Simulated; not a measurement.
# Na4I2Cl2, PBE: a self-consistent calculation at fixed positions

Program: an electronic-structure code (development build), plane waves with its own PAW datasets. The cell is a known structure type with other elements put in, then strained and with its atoms displaced. It was generated, and needn't be a real material.

## Input

Lengths are in Å, energies in eV and positions fractional. Keys for the starting density, mixing and convergence are left out.

```yaml
crystal:
  lattice:
    - [7.072342, -0.021882, 0.015635]
    - [-0.013419, 4.416434, 0.102027]
    - [0.016206, 0.172019, 7.079046]
  atoms:
    - { symbol: Na, position: [0.496009, 0.012783, 0.766251] }
    - { symbol: Na, position: [0.975492, 0.435256, 0.744214] }
    - { symbol: Na, position: [0.545754, 0.057625, 0.253052] }
    - { symbol: Na, position: [0.990543, 0.56602, 0.209751] }
    - { symbol: I, position: [0.187442, 0.954574, 0.500083] }
    - { symbol: I, position: [0.418642, 0.470513, 0.018452] }
    - { symbol: Cl, position: [0.721047, 0.44847, 0.500551] }
    - { symbol: Cl, position: [0.80971, 0.041164, 0.009813] }
kpoints:
  mp_grid: { grid: [3, 4, 3], shift: [0.0, 0.5, 0.5] }
magnetization:
  spin_polarized: false
scf:
  occupations: { method: fermi_dirac }
  lower_state_search: "off"
hamiltonian:
  pseudopotentials: { kind: paw }
  xc: pbe
basis:
  ecutwfc: 420
```

## Result

- Free energy: -23141.3918 eV per cell, -2892.6740 eV per atom (its zero depends on the PAW datasets)
- Energy extrapolated to zero smearing: -23141.3918 eV per cell
- Valence electrons: 84
- k-points at the start of the run: 18
- Spin: not polarised

Electrons near each atom are the smooth valence density's integral over a sphere (radii in Å: Na 1.40, I 1.40, Cl 1.28). The spheres may overlap, only waves up to 11 Å⁻¹ are summed, and the values aren't ionic charges.

| Atom | Electrons |
|---|---|
| Na 1 | 8.32 |
| Na 2 | 8.27 |
| Na 3 | 8.42 |
| Na 4 | 8.20 |
| I 5 | 15.17 |
| I 6 | 15.23 |
| Cl 7 | 6.24 |
| Cl 8 | 6.25 |

Long-wave Fourier components of the smooth valence density, as its integral over the cell times exp(-iG·r), in electrons:

| h k l | d, Å | Re | Im |
|---|---|---|---|
| 0 0 1 | 7.073 | 2.26 | -1.93 |
| 1 0 0 | 7.072 | -6.17 | -5.77 |
| 1 0 1 | 5.013 | -12.2 | 6.94 |
| 1 0 -1 | 4.989 | -14.5 | 4.60 |
| 0 1 0 | 4.413 | 0.53 | -4.99 |
| 0 1 1 | 3.826 | -11.9 | -3.27 |
| 1 -1 0 | 3.754 | -15.1 | -10.9 |
| 1 1 0 | 3.733 | -3.93 | 1.47 |
| 0 1 -1 | 3.667 | -18.3 | -5.65 |
| 0 0 2 | 3.537 | 4.39 | -5.50 |
| 2 0 0 | 3.536 | 17.2 | 2.69 |
| 1 -1 -1 | 3.369 | 12.5 | 23.9 |
| 1 1 1 | 3.361 | 10.9 | 21.4 |
| 1 -1 1 | 3.265 | 4.41 | 19.4 |

This state isn't known to be the ground state.
